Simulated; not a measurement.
# Ca2Ti2Si2O10, a composed functional: a self-consistent calculation at fixed positions

Program: an electronic-structure code (development build), plane waves with its own PAW datasets. The cell matches entry 9001330 of the Crystallography Open Database, at 1.023 times its volume per atom.

## Input

Lengths are in Å, energies in eV and positions fractional. Keys for the starting density, mixing and convergence are left out.

```yaml
crystal:
  lattice:
    - [3.28984316, 4.37151135, 0.0]
    - [3.28984316, -4.37151135, 0.0]
    - [2.87829537, 0.0, -6.49218556]
  atoms:
    - { symbol: Ca, position: [0.1669, 0.8331, 0.25] }
    - { symbol: Ca, position: [0.8331, 0.1669, 0.75] }
    - { symbol: Ti, position: [0.5, 0.5, 0.0] }
    - { symbol: Ti, position: [0.5, 0.5, 0.5] }
    - { symbol: Si, position: [0.1835, 0.8165, 0.75] }
    - { symbol: Si, position: [0.8165, 0.1835, 0.25] }
    - { symbol: O, position: [0.5725, 0.4275, 0.75] }
    - { symbol: O, position: [0.4275, 0.5725, 0.25] }
    - { symbol: O, position: [0.2545, 0.1209, 0.5885] }
    - { symbol: O, position: [0.8791, 0.7455, 0.9115] }
    - { symbol: O, position: [0.7455, 0.8791, 0.4115] }
    - { symbol: O, position: [0.1209, 0.2545, 0.0885] }
    - { symbol: O, position: [0.3938, 0.813, 0.8814] }
    - { symbol: O, position: [0.187, 0.6062, 0.6186] }
    - { symbol: O, position: [0.6062, 0.187, 0.1186] }
    - { symbol: O, position: [0.813, 0.3938, 0.3814] }
kpoints:
  mp_grid: { grid: [4, 4, 3], shift: [0.0, 0.0, 0.0] }
magnetization:
  spin_polarized: false
scf:
  occupations: { method: fermi_dirac }
  lower_state_search: "off"
hamiltonian:
  pseudopotentials: { kind: paw }
  xc:
    exchange: { pbe: { weight: 1.0, kappa: 1.222, mu: 0.1485 } }
    correlation: pbesol
basis:
  ecutwfc: 420
```

## Result

- Free energy: -15486.3300 eV per cell, -967.8956 eV per atom (its zero depends on the PAW datasets)
- Energy extrapolated to zero smearing: -15486.3300 eV per cell
- Valence electrons: 112
- k-points at the start of the run: 17
- Spin: not polarised

Electrons near each atom are the smooth valence density's integral over a sphere (radii in Å: Ca 1.40, Ti 1.40, Si 1.40, O 0.95). The spheres may overlap, only waves up to 11 Å⁻¹ are summed, and the values aren't ionic charges.

| Atom | Electrons |
|---|---|
| Ca 1 | 8.52 |
| Ca 2 | 8.52 |
| Ti 3 | 11.97 |
| Ti 4 | 11.97 |
| Si 5 | 6.87 |
| Si 6 | 6.87 |
| O 7 | 5.76 |
| O 8 | 5.76 |
| O 9 | 5.83 |
| O 10 | 5.83 |
| O 11 | 5.83 |
| O 12 | 5.83 |
| O 13 | 5.83 |
| O 14 | 5.83 |
| O 15 | 5.83 |
| O 16 | 5.83 |

Long-wave Fourier components of the smooth valence density, as its integral over the cell times exp(-iG·r), in electrons:

| h k l | d, Å | Re | Im |
|---|---|---|---|
| 0 1 0 | 4.955 | -16.1 | 0.00 |
| 1 0 0 | 4.955 | -16.1 | 0.00 |
| 0 1 1 | 4.784 | 3.13 | 0.00 |
| 1 0 1 | 4.784 | -3.13 | 0.00 |
| 1 -1 0 | 4.372 | 10.3 | 0.00 |
| 1 -1 1 | 3.626 | 0.19 | 0.00 |
| 1 -1 -1 | 3.626 | -0.19 | 0.00 |
| 0 1 -1 | 3.426 | 1.22 | 0.00 |
| 1 0 -1 | 3.426 | -1.22 | 0.00 |
| 0 1 2 | 3.260 | -28.1 | 0.00 |
| 1 0 2 | 3.260 | -28.1 | 0.00 |
| 0 0 2 | 3.246 | 1.13 | 0.00 |
| 1 1 0 | 3.007 | 28.5 | 0.00 |
| 1 1 2 | 2.858 | -6.92 | 0.00 |

This state isn't known to be the ground state.
